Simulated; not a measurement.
# NaO3Fe2, B3LYP: a self-consistent calculation at fixed positions

Program: an electronic-structure code (development build), plane waves with its own PAW datasets. The cell is strained, with displaced atoms. It was generated, and needn't be a real material.

## Input

Lengths are in Å, energies in eV and positions fractional. Keys for the starting density, mixing and convergence are left out.

```yaml
crystal:
  lattice:
    - [3.09909, -0.080569, 0.037879]
    - [-1.61932, 2.668903, -0.00838]
    - [0.096693, 0.031125, 7.476783]
  atoms:
    - { symbol: Na, position: [0.992847, 0.991982, 0.503124] }
    - { symbol: O, position: [0.327912, 0.655979, 0.66422] }
    - { symbol: O, position: [0.68282, 0.341943, 0.334314] }
    - { symbol: O, position: [0.054014, 0.037673, 0.992733] }
    - { symbol: Fe, position: [0.296676, 0.651034, 0.171982], spin: 4.0 }
    - { symbol: Fe, position: [0.672291, 0.328629, 0.831741], spin: 4.0 }
kpoints:
  mp_grid: { grid: [7, 7, 3], shift: [0, 0, 0] }
magnetization:
  spin_polarized: true
scf:
  occupations: { method: fermi_dirac, width: 0.0124 }
hamiltonian:
  pseudopotentials: { kind: paw }
  xc: b3lyp
basis:
  ecutwfc: 420
```

## Result

- Free energy: -12171.1509 eV per cell, -2028.5252 eV per atom (its zero depends on the PAW datasets)
- Energy extrapolated to zero smearing: -12171.1509 eV per cell
- Valence electrons: 59
- k-points at the start of the run: 74
- Spin: collinear
- Total spin moment of the cell: about 9.0 μB

Electrons near each atom are the smooth valence density's integral over a sphere (radii in Å: Na 1.40, O 0.95, Fe 1.40). The spheres may overlap, only waves up to 11 Å⁻¹ are summed, and the values aren't ionic charges. The spin moments are the program's own, from other spheres that don't overlap.

| Atom | Electrons | Spin moment, μB |
|---|---|---|
| Na 1 | 9.06 | 0.01 |
| O 2 | 5.70 | 0.37 |
| O 3 | 5.71 | 0.34 |
| O 4 | 5.76 | 0.32 |
| Fe 5 | 15.33 | 3.62 |
| Fe 6 | 15.37 | 3.72 |

Long-wave Fourier components of the smooth valence density, as its integral over the cell times exp(-iG·r), in electrons:

| h k l | d, Å | Re | Im |
|---|---|---|---|
| 0 0 1 | 7.475 | 5.64 | 0.22 |
| 0 0 2 | 3.737 | -6.00 | 0.41 |
| 1 -1 0 | 2.730 | -6.09 | -0.71 |
| 0 1 0 | 2.626 | -5.25 | -1.38 |
| 1 0 0 | 2.607 | -1.31 | -1.69 |
| 1 -1 1 | 2.579 | 2.68 | 0.27 |
| 1 -1 -1 | 2.550 | -14.5 | -1.99 |
| 0 0 3 | 2.492 | -14.4 | 1.72 |
| 0 1 1 | 2.485 | 4.01 | -0.44 |
| 1 0 1 | 2.482 | -14.4 | -3.23 |
| 0 1 -1 | 2.470 | -14.5 | -3.03 |
| 1 0 -1 | 2.442 | 5.60 | -0.30 |
| 1 -1 2 | 2.223 | 34.6 | -0.32 |
| 1 -1 -2 | 2.186 | -1.23 | -0.77 |

This state isn't known to be the ground state. A hybrid can settle in a wrong state on a partly filled d or f shell, so these values are doubtful.
